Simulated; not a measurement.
# La2Fe4, HSE06: a self-consistent calculation at fixed positions

Program: an electronic-structure code (development build), plane waves with its own PAW datasets. The cell is a known structure type with other elements put in, at an estimated volume. It was generated, and needn't be a real material.

## Input

Lengths are in Å, energies in eV and positions fractional. Keys for the starting density, mixing and convergence are left out.

```yaml
crystal:
  lattice:
    - [0.0, 3.912955, 3.912955]
    - [3.912955, 0.0, 3.912955]
    - [3.912955, 3.912955, 0.0]
  atoms:
    - { symbol: La, position: [0.0, 0.0, 0.0] }
    - { symbol: La, position: [0.25, 0.25, 0.25] }
    - { symbol: Fe, position: [0.625, 0.625, 0.625] }
    - { symbol: Fe, position: [0.125, 0.625, 0.625] }
    - { symbol: Fe, position: [0.625, 0.625, 0.125] }
    - { symbol: Fe, position: [0.625, 0.125, 0.625] }
kpoints:
  mp_grid: { grid: [2, 2, 2], shift: [0, 0, 0] }
magnetization:
  spin_polarized: false
scf:
  occupations: { method: fermi_dirac, width: 0.0505 }
hamiltonian:
  pseudopotentials: { kind: paw }
  xc: hse06
basis:
  ecutwfc: 420
```

## Result

The hybrid ran on the mesh above. Its free energy and density were then corrected to a 4×4×4 mesh, by adding the change that a PBE run showed between the two meshes.

- Free energy: -30415.9492 eV per cell, -5069.3249 eV per atom (its zero depends on the PAW datasets)
- Valence electrons: 86
- k-points at the start of the run: 3
- Spin: not polarised

Electrons near each atom are the smooth valence density's integral over a sphere (radii in Å: La 1.40, Fe 1.40). The spheres may overlap, only waves up to 11 Å⁻¹ are summed, and the values aren't ionic charges.

| Atom | Electrons |
|---|---|
| La 1 | 8.25 |
| La 2 | 8.25 |
| Fe 3 | 15.41 |
| Fe 4 | 15.41 |
| Fe 5 | 15.41 |
| Fe 6 | 15.41 |

Long-wave Fourier components of the smooth valence density, as its integral over the cell times exp(-iG·r), in electrons:

| h k l | d, Å | Re | Im |
|---|---|---|---|
| 0 0 1 | 4.518 | -12.6 | 12.6 |
| 0 1 0 | 4.518 | -12.6 | 12.6 |
| 1 0 0 | 4.518 | -12.6 | 12.6 |
| 1 1 1 | 4.518 | -12.6 | -12.6 |
| 1 1 2 | 2.767 | 6.70 | 0.00 |
| 1 -1 0 | 2.767 | 6.70 | 0.00 |
| 0 1 -1 | 2.767 | 6.70 | 0.00 |
| 1 0 -1 | 2.767 | 6.70 | 0.00 |
| 1 2 1 | 2.767 | 6.70 | 0.00 |
| 2 1 1 | 2.767 | 6.70 | 0.00 |
| 0 1 2 | 2.360 | 16.1 | 16.1 |
| 0 2 1 | 2.360 | 16.1 | 16.1 |
| 1 0 2 | 2.360 | 16.1 | 16.1 |
| 1 2 2 | 2.360 | 16.1 | -16.1 |

This state isn't known to be the ground state.
